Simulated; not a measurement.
# Na2F12P2, PBE: a self-consistent calculation at fixed positions

Program: an electronic-structure code (development build), plane waves with its own PAW datasets. The cell is a slab in vacuum. It was generated, and needn't be a real material.

## Input

Lengths are in Å, energies in eV and positions fractional. Keys for the starting density, mixing and convergence are left out.

```yaml
crystal:
  lattice:
    - [5.418588, 0.0, 0.0]
    - [-2.701719, 4.658184, 0.0]
    - [0.0, 0.0, 16.544641]
  atoms:
    - { symbol: Na, position: [0.821286, 0.222081, 0.234778] }
    - { symbol: Na, position: [0.122879, 0.87516, 0.486834] }
    - { symbol: F, position: [0.259552, 0.12728, 0.046628] }
    - { symbol: F, position: [0.58553, 0.812356, 0.305449] }
    - { symbol: F, position: [0.999729, 0.038934, 0.14209] }
    - { symbol: F, position: [0.282119, 0.67819, 0.419873] }
    - { symbol: F, position: [0.978096, 0.581153, 0.147661] }
    - { symbol: F, position: [0.317216, 0.252805, 0.411865] }
    - { symbol: F, position: [0.280484, 0.790661, 0.043297] }
    - { symbol: F, position: [0.62103, 0.415104, 0.304089] }
    - { symbol: F, position: [0.334675, 0.995369, 0.146146] }
    - { symbol: F, position: [0.703713, 0.704237, 0.415062] }
    - { symbol: F, position: [0.842033, 0.74495, 0.039872] }
    - { symbol: F, position: [0.157205, 0.399893, 0.30423] }
    - { symbol: P, position: [0.130568, 0.899149, 0.097259] }
    - { symbol: P, position: [0.462307, 0.582554, 0.358056] }
kpoints:
  mp_grid: { grid: [4, 4, 1], shift: [0.5, 0.5, 0.0] }
magnetization:
  spin_polarized: false
scf:
  occupations: { method: fermi_dirac }
  lower_state_search: "off"
hamiltonian:
  pseudopotentials: { kind: paw }
  xc: pbe
basis:
  ecutwfc: 420
```

## Result

- Free energy: -14181.9320 eV per cell, -886.3707 eV per atom (its zero depends on the PAW datasets)
- Energy extrapolated to zero smearing: -14181.8915 eV per cell
- Valence electrons: 112
- k-points at the start of the run: 8
- Spin: not polarised

Electrons near each atom are the smooth valence density's integral over a sphere (radii in Å: Na 1.40, F 0.96, P 1.39). The spheres may overlap, only waves up to 11 Å⁻¹ are summed, and the values aren't ionic charges.

| Atom | Electrons |
|---|---|
| Na 1 | 8.59 |
| Na 2 | 8.41 |
| F 3 | 7.13 |
| F 4 | 7.03 |
| F 5 | 7.00 |
| F 6 | 6.82 |
| F 7 | 6.82 |
| F 8 | 6.76 |
| F 9 | 6.95 |
| F 10 | 6.76 |
| F 11 | 7.25 |
| F 12 | 6.96 |
| F 13 | 6.81 |
| F 14 | 6.80 |
| P 15 | 16.68 |
| P 16 | 11.57 |

Long-wave Fourier components of the smooth valence density, as its integral over the cell times exp(-iG·r), in electrons:

| h k l | d, Å | Re | Im |
|---|---|---|---|
| 0 0 1 | 16.545 | 1.34 | -68.3 |
| 0 0 2 | 8.272 | 7.23 | 0.39 |
| 0 0 3 | 5.515 | 4.87 | -30.7 |
| 1 0 0 | 4.687 | 7.11 | -16.7 |
| 1 -1 0 | 4.681 | 7.29 | -12.7 |
| 0 1 0 | 4.658 | 6.25 | 14.8 |
| 1 0 1 | 4.510 | 10.9 | -2.28 |
| 1 0 -1 | 4.510 | 14.8 | 1.10 |
| 1 -1 1 | 4.504 | -5.19 | -12.9 |
| 1 -1 -1 | 4.504 | -8.43 | -10.7 |
| 0 1 1 | 4.484 | 14.4 | 0.75 |
| 0 1 -1 | 4.484 | 15.0 | -2.98 |
| 0 0 4 | 4.136 | -3.85 | -6.95 |
| 1 0 2 | 4.078 | 0.85 | -43.4 |

This state isn't known to be the ground state.
